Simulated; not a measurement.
# Li2Ge2Ni4, PBE: a self-consistent calculation at fixed positions

Program: an electronic-structure code (development build), plane waves with its own PAW datasets. The cell is a known structure type with other elements put in, at an estimated volume. It was generated, and needn't be a real material.

## Input

Lengths are in Å, energies in eV and positions fractional. Keys for the starting density, mixing and convergence are left out.

```yaml
crystal:
  lattice:
    - [1.869281, 3.237688, 0.0]
    - [-1.869281, 3.237688, 0.0]
    - [0.0, 0.0, 9.231462]
  atoms:
    - { symbol: Li, position: [0.3333, 0.3334, 0.25] }
    - { symbol: Li, position: [0.6666, 0.6667, 0.75] }
    - { symbol: Ge, position: [0.0, 0.0, 0.0] }
    - { symbol: Ge, position: [0.0, 0.0, 0.5] }
    - { symbol: Ni, position: [0.3333, 0.3334, 0.96051] }
    - { symbol: Ni, position: [0.6666, 0.6667, 0.46051] }
    - { symbol: Ni, position: [0.3333, 0.3334, 0.53949] }
    - { symbol: Ni, position: [0.6667, 0.6667, 0.03949] }
kpoints:
  mp_grid: { grid: [6, 6, 2], shift: [0.0, 0.0, 0.5] }
magnetization:
  spin_polarized: false
scf:
  occupations: { method: gaussian, width: 0.035 }
  lower_state_search: "off"
hamiltonian:
  pseudopotentials: { kind: paw }
  xc: pbe
basis:
  ecutwfc: 420
```

## Result

- Free energy: -32357.7357 eV per cell, -4044.7170 eV per atom (its zero depends on the PAW datasets)
- Energy extrapolated to zero smearing: -32357.7335 eV per cell
- Valence electrons: 106
- k-points at the start of the run: 36
- Spin: not polarised

Electrons near each atom are the smooth valence density's integral over a sphere (radii in Å: Li 1.40, Ge 1.40, Ni 1.38). The spheres may overlap, only waves up to 11 Å⁻¹ are summed, and the values aren't ionic charges.

| Atom | Electrons |
|---|---|
| Li 1 | 2.65 |
| Li 2 | 2.65 |
| Ge 3 | 14.08 |
| Ge 4 | 14.08 |
| Ni 5 | 18.48 |
| Ni 6 | 18.48 |
| Ni 7 | 18.48 |
| Ni 8 | 18.48 |

Long-wave Fourier components of the smooth valence density, as the integral over the cell of the density times exp(-iG·r), in electrons:

| h k l | d, Å | Re | Im |
|---|---|---|---|
| 0 0 2 | 4.616 | 74.7 | 0.00 |
| 0 1 0 | 3.238 | -10.0 | 0.01 |
| 1 0 0 | 3.238 | -10.0 | -0.01 |
| 1 1 0 | 3.238 | -10.0 | 0.00 |
| 0 1 1 | 3.055 | 8.40 | 0.00 |
| 0 1 -1 | 3.055 | -8.40 | 0.00 |
| 1 0 1 | 3.055 | 8.41 | 0.01 |
| 1 0 -1 | 3.055 | -8.39 | 0.00 |
| 1 1 1 | 3.055 | -8.41 | 0.01 |
| 1 1 -1 | 3.055 | 8.39 | 0.00 |
| 0 1 2 | 2.651 | -2.82 | 0.01 |
| 0 1 -2 | 2.651 | -2.82 | 0.01 |
| 1 0 2 | 2.651 | -2.81 | -0.01 |
| 1 0 -2 | 2.651 | -2.82 | 0.00 |

This state isn't known to be the ground state. Spin polarisation was switched off, and a magnetic state may lie much lower.
